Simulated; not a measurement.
# K4F12Na2Rh2, RPBE: a self-consistent calculation at fixed positions

Program: an electronic-structure code (development build), plane waves with its own PAW datasets. The cell is a crystal's, with a point defect. It was generated, and needn't be a real material.

## Input

Lengths are in Å, energies in eV and positions fractional. Keys for the starting density, mixing and convergence are left out.

```yaml
crystal:
  lattice:
    - [-4.339719, 8.651427, 4.238798]
    - [4.079896, -0.124515, 4.228005]
    - [4.021636, 4.199799, -0.066254]
  atoms:
    - { symbol: K, position: [0.129379, 0.371162, 0.246162] }
    - { symbol: K, position: [0.627645, 0.875581, 0.2448] }
    - { symbol: K, position: [0.374067, 0.115991, 0.755917] }
    - { symbol: K, position: [0.877427, 0.622295, 0.737127] }
    - { symbol: F, position: [0.384712, 0.619329, 0.234069] }
    - { symbol: F, position: [0.879532, 0.118914, 0.240773] }
    - { symbol: F, position: [0.118902, 0.878385, 0.236291] }
    - { symbol: F, position: [0.612963, 0.382155, 0.241734] }
    - { symbol: F, position: [0.1167, 0.886656, 0.767371] }
    - { symbol: F, position: [0.615104, 0.376095, 0.764658] }
    - { symbol: F, position: [0.378404, 0.625691, 0.761604] }
    - { symbol: F, position: [0.876659, 0.115662, 0.764813] }
    - { symbol: F, position: [0.12184, 0.353169, 0.761711] }
    - { symbol: F, position: [0.619459, 0.857745, 0.757991] }
    - { symbol: F, position: [0.381154, 0.150474, 0.238168] }
    - { symbol: F, position: [0.881595, 0.650127, 0.228907] }
    - { symbol: Na, position: [0.998307, 0.995842, 0.994798] }
    - { symbol: Rh, position: [0.494054, 0.502662, 0.99702] }
    - { symbol: Rh, position: [0.250959, 0.739009, 0.510517] }
    - { symbol: Na, position: [0.750548, 0.249305, 0.500208] }
kpoints:
  mp_grid: { grid: [2, 4, 4], shift: [0.0, 0.5, 0.5] }
magnetization:
  spin_polarized: false
scf:
  occupations: { method: methfessel_paxton, width: 0.0331 }
  lower_state_search: "off"
hamiltonian:
  pseudopotentials: { kind: paw }
  xc: rpbe
total_charge: -1
basis:
  ecutwfc: 420
```

## Result

- Free energy: -31695.8101 eV per cell, -1584.7905 eV per atom (its zero depends on the PAW datasets)
- Energy extrapolated to zero smearing: -31695.8090 eV per cell
- Valence electrons: 173
- k-points at the start of the run: 16
- Spin: not polarised

Electrons near each atom are the smooth valence density's integral over a sphere (radii in Å: K 1.40, F 0.96, Na 1.40, Rh 1.40). The spheres may overlap, only waves up to 11 Å⁻¹ are summed, and the values aren't ionic charges.

| Atom | Electrons |
|---|---|
| K 1 | 7.82 |
| K 2 | 7.82 |
| K 3 | 7.83 |
| K 4 | 7.82 |
| F 5 | 6.78 |
| F 6 | 6.73 |
| F 7 | 6.66 |
| F 8 | 6.69 |
| F 9 | 6.68 |
| F 10 | 6.73 |
| F 11 | 6.74 |
| F 12 | 6.72 |
| F 13 | 6.67 |
| F 14 | 6.70 |
| F 15 | 6.73 |
| F 16 | 6.73 |
| Na 17 | 9.53 |
| Rh 18 | 16.67 |
| Rh 19 | 15.81 |
| Na 20 | 8.61 |

Long-wave Fourier components of the smooth valence density, as its integral over the cell times exp(-iG·r), in electrons:

| h k l | d, Å | Re | Im |
|---|---|---|---|
| 1 0 0 | 9.907 | -7.50 | -7.98 |
| 0 1 0 | 5.144 | -6.01 | 6.65 |
| 1 0 1 | 5.115 | -5.09 | 5.24 |
| 2 0 0 | 4.954 | 5.74 | 1.83 |
| 1 -1 0 | 4.942 | 6.72 | 1.89 |
| 0 1 1 | 4.907 | -5.53 | -4.79 |
| 0 0 1 | 4.851 | 6.54 | 1.29 |
| 1 1 1 | 4.751 | 6.94 | 1.21 |
| 2 0 1 | 4.290 | 40.9 | -0.02 |
| 1 1 0 | 4.263 | 41.1 | 2.29 |
| 1 -1 -1 | 4.112 | 40.9 | 1.57 |
| 2 -1 0 | 3.938 | -4.33 | 3.78 |
| 1 0 -1 | 3.860 | -6.15 | 4.06 |
| 2 1 1 | 3.850 | -5.19 | 4.42 |

This state isn't known to be the ground state.
